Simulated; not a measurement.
# BiCsF6, Hartree-Fock: a self-consistent calculation at fixed positions

Program: an electronic-structure code (development build), plane waves with its own PAW datasets. The cell is a known structure type with other elements put in, at an estimated volume. It was generated, and needn't be a real material.

## Input

Lengths are in Å, energies in eV and positions fractional. Keys for the starting density, mixing and convergence are left out.

```yaml
crystal:
  lattice:
    - [5.86887, 0.0, 0.0]
    - [-2.934435, 5.082594, 0.0]
    - [0.0, -3.388393, 5.4238]
  atoms:
    - { symbol: Bi, position: [0.0, 0.0, 0.0] }
    - { symbol: Cs, position: [0.5, 0.0, 0.5] }
    - { symbol: F, position: [0.399, 0.214, 0.24] }
    - { symbol: F, position: [0.026, 0.425, 0.24] }
    - { symbol: F, position: [0.815, 0.841, 0.24] }
    - { symbol: F, position: [0.601, 0.786, 0.76] }
    - { symbol: F, position: [0.974, 0.575, 0.76] }
    - { symbol: F, position: [0.185, 0.159, 0.76] }
kpoints:
  mp_grid: { grid: [2, 3, 2], shift: [0, 0, 0] }
magnetization:
  spin_polarized: false
scf:
  occupations: { method: fermi_dirac, width: 0.0216 }
hamiltonian:
  pseudopotentials: { kind: paw }
  xc: hf
basis:
  ecutwfc: 420
```

## Result

The hybrid ran on the mesh above. Its free energy and density were then corrected to a 4×4×4 mesh, by adding the change that a PBE run showed between the two meshes.

- Free energy: -22660.6314 eV per cell, -2832.5789 eV per atom (its zero depends on the PAW datasets)
- Valence electrons: 66
- k-points at the start of the run: 8
- Spin: not polarised

Electrons near each atom are the smooth valence density's integral over a sphere (radii in Å: Bi 1.40, Cs 1.40, F 0.96). The spheres may overlap, only waves up to 11 Å⁻¹ are summed, and the values aren't ionic charges.

| Atom | Electrons |
|---|---|
| Bi 1 | 12.22 |
| Cs 2 | 6.73 |
| F 3 | 6.73 |
| F 4 | 6.73 |
| F 5 | 6.73 |
| F 6 | 6.73 |
| F 7 | 6.73 |
| F 8 | 6.73 |

Long-wave Fourier components of the smooth valence density, as its integral over the cell times exp(-iG·r), in electrons:

| h k l | d, Å | Re | Im |
|---|---|---|---|
| 0 0 1 | 5.424 | 7.55 | 0.00 |
| 1 0 0 | 4.851 | 12.5 | 0.00 |
| 1 -1 0 | 4.851 | 12.5 | 0.00 |
| 0 1 -1 | 4.851 | 12.5 | 0.00 |
| 0 1 0 | 4.311 | 13.4 | 0.00 |
| 1 0 -1 | 4.311 | 13.4 | 0.00 |
| 1 -1 1 | 4.311 | 13.4 | 0.00 |
| 1 0 1 | 3.176 | 13.6 | 0.00 |
| 1 -1 -1 | 3.176 | 13.6 | 0.00 |
| 0 1 -2 | 3.176 | 13.6 | 0.00 |
| 1 1 -1 | 2.934 | -4.05 | 0.00 |
| 1 -2 1 | 2.934 | -4.05 | 0.00 |
| 2 -1 0 | 2.934 | -4.05 | 0.00 |
| 0 1 1 | 2.741 | -1.81 | 0.00 |

This state isn't known to be the ground state.
